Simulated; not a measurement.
# Ba3Re3Na3, r2SCAN: a self-consistent calculation at fixed positions

Program: an electronic-structure code (development build), plane waves with its own PAW datasets. The cell is a known structure type with other elements put in, at an estimated volume. It was generated, and needn't be a real material.

## Input

Lengths are in Å, energies in eV and positions fractional. Keys for the starting density, mixing and convergence are left out.

```yaml
crystal:
  lattice:
    - [4.02183878, 6.96602525, 0.0]
    - [-4.02183878, 6.96602525, 0.0]
    - [0.0, 0.0, 4.76665877]
  atoms:
    - { symbol: Ba, position: [0.4195, 0.5805, 0.0] }
    - { symbol: Ba, position: [0.5805, 0.0, 0.0] }
    - { symbol: Ba, position: [0.0, 0.4195, 0.0] }
    - { symbol: Re, position: [0.0, 0.0, 0.0] }
    - { symbol: Na, position: [0.241, 0.0, 0.5] }
    - { symbol: Na, position: [0.0, 0.759, 0.5] }
    - { symbol: Na, position: [0.759, 0.241, 0.5] }
    - { symbol: Re, position: [0.6667, 0.6666, 0.5] }
    - { symbol: Re, position: [0.3333, 0.3334, 0.5] }
kpoints:
  mp_grid: { grid: [3, 3, 4], shift: [0.0, 0.0, 0.5] }
magnetization:
  spin_polarized: false
scf:
  occupations: { method: cold, width: 0.1807 }
  lower_state_search: "off"
hamiltonian:
  pseudopotentials: { kind: paw }
  xc: r2scan
basis:
  ecutwfc: 500
```

## Result

- Free energy: -54986.4557 eV per cell, -6109.6062 eV per atom (its zero depends on the PAW datasets)
- Energy extrapolated to zero smearing: -54986.4354 eV per cell
- Valence electrons: 102
- k-points at the start of the run: 8
- Spin: not polarised

Electrons near each atom are the smooth valence density's integral over a sphere (radii in Å: Ba 1.40, Re 1.40, Na 1.40). The spheres may overlap, only waves up to 11 Å⁻¹ are summed, and the values aren't ionic charges.

| Atom | Electrons |
|---|---|
| Ba 1 | 7.42 |
| Ba 2 | 7.42 |
| Ba 3 | 7.42 |
| Re 4 | 13.34 |
| Na 5 | 8.39 |
| Na 6 | 8.39 |
| Na 7 | 8.39 |
| Re 8 | 13.36 |
| Re 9 | 13.36 |

Long-wave Fourier components of the smooth valence density, as its integral over the cell times exp(-iG·r), in electrons:

| h k l | d, Å | Re | Im |
|---|---|---|---|
| 0 1 0 | 6.966 | 3.32 | 0.00 |
| 1 1 0 | 6.966 | 3.34 | 0.00 |
| 1 0 0 | 6.966 | 3.34 | 0.00 |
| 0 0 1 | 4.767 | -16.4 | 0.00 |
| 1 2 0 | 4.022 | 19.1 | -4.42 |
| 1 -1 0 | 4.022 | 19.1 | -4.42 |
| 2 1 0 | 4.022 | 19.1 | 4.42 |
| 0 1 1 | 3.934 | 8.98 | 0.00 |
| 0 1 -1 | 3.934 | 8.98 | 0.00 |
| 1 0 1 | 3.934 | 8.97 | 0.00 |
| 1 0 -1 | 3.934 | 8.97 | 0.00 |
| 1 1 1 | 3.934 | 8.97 | 0.00 |
| 1 1 -1 | 3.934 | 8.97 | 0.00 |
| 0 2 0 | 3.483 | 2.06 | 0.00 |

This state isn't known to be the ground state.
